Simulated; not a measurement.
# TeSc, a composed functional: a self-consistent calculation at fixed positions

Program: an electronic-structure code (development build), plane waves with its own PAW datasets. The cell is a known structure type with other elements put in, at an estimated volume, with no exact symmetry. It was generated, and needn't be a real material.

## Input

Lengths are in Å, energies in eV and positions fractional. Keys for the starting density, mixing and convergence are left out.

```yaml
crystal:
  lattice:
    - [-0.03438407, 2.78473533, 2.80665059]
    - [2.8358463, 0.02270878, 2.74955774]
    - [2.83662485, 2.72842104, 0.02193023]
  atoms:
    - { symbol: Te, position: [0.467368, 0.509966, 0.534279] }
    - { symbol: Sc, position: [0.979377, 0.110624, 0.972054] }
kpoints:
  mp_grid: { grid: [3, 3, 3], shift: [0, 0, 0] }
magnetization:
  spin_polarized: false
scf:
  occupations: { method: gaussian, width: 0.2868 }
hamiltonian:
  pseudopotentials: { kind: paw }
  xc: { exchange: pbesol, correlation: pbesol, exx: { coeff: 0.282 } }
basis:
  ecutwfc: 420
```

## Result

The hybrid ran on the mesh above. Its free energy and density were then corrected to a 6×6×6 mesh, by adding the change that a PBEsol run showed between the two meshes.

- Free energy: -9051.7753 eV per cell, -4525.8876 eV per atom (its zero depends on the PAW datasets)
- Valence electrons: 27
- k-points at the start of the run: 14
- Spin: not polarised

Electrons near each atom are the smooth valence density's integral over a sphere (radii in Å: Te 1.40, Sc 1.40). The spheres may overlap, only waves up to 11 Å⁻¹ are summed, and the values aren't ionic charges.

| Atom | Electrons |
|---|---|
| Te 1 | 14.52 |
| Sc 2 | 9.81 |

Long-wave Fourier components of the smooth valence density, as its integral over the cell times exp(-iG·r), in electrons:

| h k l | d, Å | Re | Im |
|---|---|---|---|
| 1 0 0 | 3.276 | -3.23 | -1.20 |
| 1 1 1 | 3.224 | -3.84 | -1.84 |
| 0 0 1 | 3.187 | -3.20 | 3.32 |
| 0 1 0 | 3.186 | -4.82 | -3.69 |
| 0 1 1 | 2.853 | 13.9 | -5.48 |
| 1 1 0 | 2.766 | 13.5 | -1.92 |
| 1 0 1 | 2.744 | 14.2 | 1.66 |
| 1 0 -1 | 1.998 | 9.47 | 2.26 |
| 1 -1 0 | 1.990 | 8.49 | 4.54 |
| 2 1 1 | 1.977 | 9.62 | -0.24 |
| 1 2 1 | 1.974 | 7.70 | -4.32 |
| 1 1 2 | 1.966 | 9.47 | -2.51 |
| 0 1 -1 | 1.921 | 8.05 | -2.05 |
| 1 -1 -1 | 1.726 | -1.64 | -0.29 |

This state isn't known to be the ground state.
